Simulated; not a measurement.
# Os2P4, r2SCAN: a self-consistent calculation at fixed positions

Program: an electronic-structure code (development build), plane waves with its own PAW datasets. The cell matches entry 9009916 of the Crystallography Open Database, at 1.023 times its volume per atom.

## Input

Lengths are in Å, energies in eV and positions fractional. Keys for the starting density, mixing and convergence are left out.

```yaml
crystal:
  lattice:
    - [5.140336, 0.0, 0.0]
    - [0.0, 5.947481, 0.0]
    - [0.0, 0.0, 2.940689]
  atoms:
    - { symbol: Os, position: [0.0, 0.0, 0.0] }
    - { symbol: Os, position: [0.5, 0.5, 0.5] }
    - { symbol: P, position: [0.1634, 0.3723, 0.0] }
    - { symbol: P, position: [0.8366, 0.6277, 0.0] }
    - { symbol: P, position: [0.6634, 0.1277, 0.5] }
    - { symbol: P, position: [0.3366, 0.8723, 0.5] }
kpoints:
  mp_grid: { grid: [4, 3, 6], shift: [0.5, 0.0, 0.5] }
magnetization:
  spin_polarized: false
scf:
  occupations: { method: fermi_dirac }
  lower_state_search: "off"
hamiltonian:
  pseudopotentials: { kind: paw }
  xc: r2scan
basis:
  ecutwfc: 500
```

## Result

- Free energy: -25835.5485 eV per cell, -4305.9248 eV per atom (its zero depends on the PAW datasets)
- Energy extrapolated to zero smearing: -25835.5482 eV per cell
- Valence electrons: 52
- k-points at the start of the run: 12
- Spin: not polarised

Electrons near each atom are the smooth valence density's integral over a sphere (radii in Å: Os 1.40, P 1.39). The spheres may overlap, only waves up to 11 Å⁻¹ are summed, and the values aren't ionic charges.

| Atom | Electrons |
|---|---|
| Os 1 | 15.31 |
| Os 2 | 15.31 |
| P 3 | 4.99 |
| P 4 | 4.99 |
| P 5 | 4.99 |
| P 6 | 4.99 |

Long-wave Fourier components of the smooth valence density, as its integral over the cell times exp(-iG·r), in electrons:

| h k l | d, Å | Re | Im |
|---|---|---|---|
| 1 1 0 | 3.889 | 18.8 | 0.00 |
| 1 -1 0 | 3.889 | 18.8 | 0.00 |
| 0 2 0 | 2.974 | 17.7 | 0.00 |
| 0 1 1 | 2.636 | 12.3 | 0.00 |
| 0 1 -1 | 2.636 | 12.3 | 0.00 |
| 1 2 0 | 2.574 | 3.78 | 0.00 |
| 1 -2 0 | 2.574 | -3.78 | 0.00 |
| 2 0 0 | 2.570 | 12.9 | 0.00 |
| 1 0 1 | 2.553 | 17.7 | 0.00 |
| 1 0 -1 | 2.553 | 17.7 | 0.00 |
| 2 1 0 | 2.359 | -2.18 | 0.00 |
| 2 -1 0 | 2.359 | 2.18 | 0.00 |
| 1 1 1 | 2.346 | -2.03 | 0.00 |
| 1 1 -1 | 2.346 | -2.03 | 0.00 |

This state isn't known to be the ground state.
